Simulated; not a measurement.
# Ta2Ho4, r2SCAN0: a self-consistent calculation at fixed positions

Program: an electronic-structure code (development build), plane waves with its own PAW datasets. The cell is a known structure type with other elements put in, at an estimated volume. It was generated, and needn't be a real material.

## Input

Lengths are in Å, energies in eV and positions fractional. Keys for the starting density, mixing and convergence are left out.

```yaml
crystal:
  lattice:
    - [0.0, 4.171364, 4.171364]
    - [4.171364, 0.0, 4.171364]
    - [4.171364, 4.171364, 0.0]
  atoms:
    - { symbol: Ta, position: [0.0, 0.0, 0.0] }
    - { symbol: Ta, position: [0.25, 0.25, 0.25] }
    - { symbol: Ho, position: [0.625, 0.625, 0.625] }
    - { symbol: Ho, position: [0.125, 0.625, 0.625] }
    - { symbol: Ho, position: [0.625, 0.625, 0.125] }
    - { symbol: Ho, position: [0.625, 0.125, 0.625] }
kpoints:
  mp_grid: { grid: [2, 2, 2], shift: [0, 0, 0] }
magnetization:
  spin_polarized: false
scf:
  occupations: { method: fermi_dirac, width: 0.1282 }
hamiltonian:
  pseudopotentials: { kind: paw }
  xc: r2scan0
basis:
  ecutwfc: 500
```

## Result

The hybrid ran on the mesh above. Its free energy and density were then corrected to a 4×4×4 mesh, by adding the change that an r2SCAN run showed between the two meshes.

- Free energy: -65163.2715 eV per cell, -10860.5453 eV per atom (its zero depends on the PAW datasets)
- Valence electrons: 110
- k-points at the start of the run: 3
- Spin: not polarised

Electrons near each atom are the smooth valence density's integral over a sphere (radii in Å: Ta 1.40, Ho 1.40). The spheres may overlap, only waves up to 11 Å⁻¹ are summed, and the values aren't ionic charges.

| Atom | Electrons |
|---|---|
| Ta 1 | 10.66 |
| Ta 2 | 10.66 |
| Ho 3 | 19.09 |
| Ho 4 | 19.09 |
| Ho 5 | 19.09 |
| Ho 6 | 19.09 |

Long-wave Fourier components of the smooth valence density, as its integral over the cell times exp(-iG·r), in electrons:

| h k l | d, Å | Re | Im |
|---|---|---|---|
| 0 0 1 | 4.817 | -14.6 | 14.6 |
| 0 1 0 | 4.817 | -14.6 | 14.6 |
| 1 0 0 | 4.817 | -14.6 | 14.6 |
| 1 1 1 | 4.817 | -14.6 | -14.6 |
| 1 2 1 | 2.950 | 12.7 | 0.00 |
| 2 1 1 | 2.950 | 12.7 | 0.00 |
| 0 1 -1 | 2.950 | 12.7 | 0.00 |
| 1 0 -1 | 2.950 | 12.7 | 0.00 |
| 1 1 2 | 2.950 | 12.7 | 0.00 |
| 1 -1 0 | 2.950 | 12.7 | 0.00 |
| 1 1 -1 | 2.515 | 21.4 | -21.4 |
| 1 2 0 | 2.515 | 21.4 | 21.4 |
| 1 2 2 | 2.515 | 21.4 | -21.4 |
| 2 1 0 | 2.515 | 21.4 | 21.4 |

This state isn't known to be the ground state.
